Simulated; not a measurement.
# Sb4Ag2La2, r2SCAN: a self-consistent calculation at fixed positions

Program: an electronic-structure code (development build), plane waves with its own PAW datasets. The cell is a crystal's, with a point defect. It was generated, and needn't be a real material.

## Input

Lengths are in Å, energies in eV and positions fractional. Keys for the starting density, mixing and convergence are left out.

```yaml
crystal:
  lattice:
    - [4.485379, 0.005221, 0.085908]
    - [0.005221, 4.482389, 0.069564]
    - [0.212593, 0.172147, 10.953227]
  atoms:
    - { symbol: Sb, position: [0.760078, 0.293108, 0.983239] }
    - { symbol: Ag, position: [0.287313, 0.704541, 0.985564] }
    - { symbol: La, position: [0.271955, 0.279812, 0.760245] }
    - { symbol: La, position: [0.784319, 0.746045, 0.233059] }
    - { symbol: Sb, position: [0.258549, 0.193873, 0.321522] }
    - { symbol: Ag, position: [0.723039, 0.770888, 0.698316] }
    - { symbol: Sb, position: [0.771349, 0.280111, 0.51275] }
    - { symbol: Sb, position: [0.216206, 0.760418, 0.52441] }
kpoints:
  mp_grid: { grid: [4, 4, 2], shift: [0.0, 0.5, 0.5] }
magnetization:
  spin_polarized: false
scf:
  occupations: { method: fermi_dirac }
  lower_state_search: "off"
hamiltonian:
  pseudopotentials: { kind: paw }
  xc: r2scan
basis:
  ecutwfc: 500
```

## Result

- Free energy: -53735.9389 eV per cell, -6716.9924 eV per atom (its zero depends on the PAW datasets)
- Energy extrapolated to zero smearing: -53735.8547 eV per cell
- Valence electrons: 120
- k-points at the start of the run: 16
- Spin: not polarised

Electrons near each atom are the smooth valence density's integral over a sphere (radii in Å: Sb 1.40, Ag 1.40, La 1.40). The spheres may overlap, only waves up to 11 Å⁻¹ are summed, and the values aren't ionic charges.

| Atom | Electrons |
|---|---|
| Sb 1 | 13.09 |
| Ag 2 | 18.00 |
| La 3 | 8.20 |
| La 4 | 8.15 |
| Sb 5 | 13.22 |
| Ag 6 | 18.16 |
| Sb 7 | 13.12 |
| Sb 8 | 13.15 |

Long-wave Fourier components of the smooth valence density, as the integral over the cell of the density times exp(-iG·r), in electrons:

| h k l | d, Å | Re | Im |
|---|---|---|---|
| 0 0 1 | 10.943 | -6.15 | 11.1 |
| 0 0 2 | 5.472 | 16.5 | -1.03 |
| 1 0 0 | 4.483 | -1.72 | 0.30 |
| 0 1 0 | 4.481 | -4.28 | 8.74 |
| 1 0 1 | 4.205 | -16.7 | -7.41 |
| 0 1 1 | 4.193 | -20.9 | 0.31 |
| 0 1 -1 | 4.102 | 4.49 | 7.04 |
| 1 0 -1 | 4.093 | 5.96 | 0.24 |
| 0 0 3 | 3.648 | 23.7 | 8.22 |
| 1 0 2 | 3.535 | 19.4 | -8.33 |
| 0 1 2 | 3.521 | 8.06 | -1.34 |
| 0 1 -2 | 3.415 | -28.2 | -1.87 |
| 1 0 -2 | 3.404 | -13.8 | -7.08 |
| 1 1 0 | 3.171 | 9.53 | -5.04 |

This state isn't known to be the ground state.
